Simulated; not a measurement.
# GdMn12, a composed functional: a self-consistent calculation at fixed positions

Program: an electronic-structure code (development build), plane waves with its own PAW datasets. The cell is a slab in vacuum. It was generated, and needn't be a real material.

## Input

Lengths are in Å, energies in eV and positions fractional. Keys for the starting density, mixing and convergence are left out.

```yaml
crystal:
  lattice:
    - [4.806703, 0.0, 0.0]
    - [-0.169801, -8.273077, 0.0]
    - [0.0, 0.0, 12.003652]
  atoms:
    - { symbol: Gd, position: [0.566153, 0.441255, 0.306986] }
    - { symbol: Mn, position: [0.565498, 0.772879, 0.295665] }
    - { symbol: Mn, position: [0.542358, 0.442264, 0.052865] }
    - { symbol: Mn, position: [0.520538, 0.091695, 0.301783] }
    - { symbol: Mn, position: [0.09168, 0.943339, 0.217678] }
    - { symbol: Mn, position: [0.041999, 0.237278, 0.291769] }
    - { symbol: Mn, position: [0.55168, 0.916718, 0.094749] }
    - { symbol: Mn, position: [0.05561, 0.658625, 0.306145] }
    - { symbol: Mn, position: [0.075049, 0.432523, 0.150307] }
    - { symbol: Mn, position: [0.811253, 0.672272, 0.127486] }
    - { symbol: Mn, position: [0.822413, 0.190651, 0.13154] }
    - { symbol: Mn, position: [0.305975, 0.693819, 0.133462] }
    - { symbol: Mn, position: [0.309146, 0.188169, 0.1195] }
kpoints:
  mp_grid: { grid: [4, 2, 1], shift: [0.5, 0.0, 0.0] }
magnetization:
  spin_polarized: false
scf:
  occupations: { method: fermi_dirac }
  lower_state_search: "off"
hamiltonian:
  pseudopotentials: { kind: paw }
  xc:
    exchange: { pbe: { weight: 1.0, kappa: 0.629, mu: 0.2604 } }
    correlation: { pbe: { weight: 1.0, beta: 0.0567 } }
basis:
  ecutwfc: 420
```

## Result

- Free energy: -56289.8754 eV per cell, -4329.9904 eV per atom (its zero depends on the PAW datasets)
- Energy extrapolated to zero smearing: -56289.0368 eV per cell
- Valence electrons: 198
- k-points at the start of the run: 4
- Spin: not polarised

Electrons near each atom are the smooth valence density's integral over a sphere (radii in Å: Gd 1.40, Mn 1.40). The spheres may overlap, only waves up to 11 Å⁻¹ are summed, and the values aren't ionic charges.

| Atom | Electrons |
|---|---|
| Gd 1 | 15.98 |
| Mn 2 | 14.52 |
| Mn 3 | 14.36 |
| Mn 4 | 14.34 |
| Mn 5 | 14.45 |
| Mn 6 | 14.71 |
| Mn 7 | 14.51 |
| Mn 8 | 14.52 |
| Mn 9 | 14.96 |
| Mn 10 | 14.85 |
| Mn 11 | 14.87 |
| Mn 12 | 15.03 |
| Mn 13 | 14.81 |

Long-wave Fourier components of the smooth valence density, as its integral over the cell times exp(-iG·r), in electrons:

| h k l | d, Å | Re | Im |
|---|---|---|---|
| 0 0 1 | 12.004 | 54.3 | -153 |
| 0 1 0 | 8.273 | -9.56 | -1.15 |
| 0 1 1 | 6.812 | -3.63 | 0.83 |
| 0 1 -1 | 6.812 | -5.24 | -5.08 |
| 0 0 2 | 6.002 | -59.1 | -52.1 |
| 0 1 2 | 4.858 | -8.14 | -4.12 |
| 0 1 -2 | 4.858 | -7.15 | -2.78 |
| 1 0 0 | 4.806 | -13.6 | -1.33 |
| 1 0 1 | 4.461 | -11.1 | 1.41 |
| 1 0 -1 | 4.461 | -3.56 | -2.57 |
| 1 -1 0 | 4.193 | -3.48 | 2.17 |
| 0 2 0 | 4.136 | -15.4 | -11.1 |
| 1 1 0 | 4.119 | -7.57 | -9.03 |
| 0 0 3 | 4.001 | -1.09 | -11.9 |

This state isn't known to be the ground state.
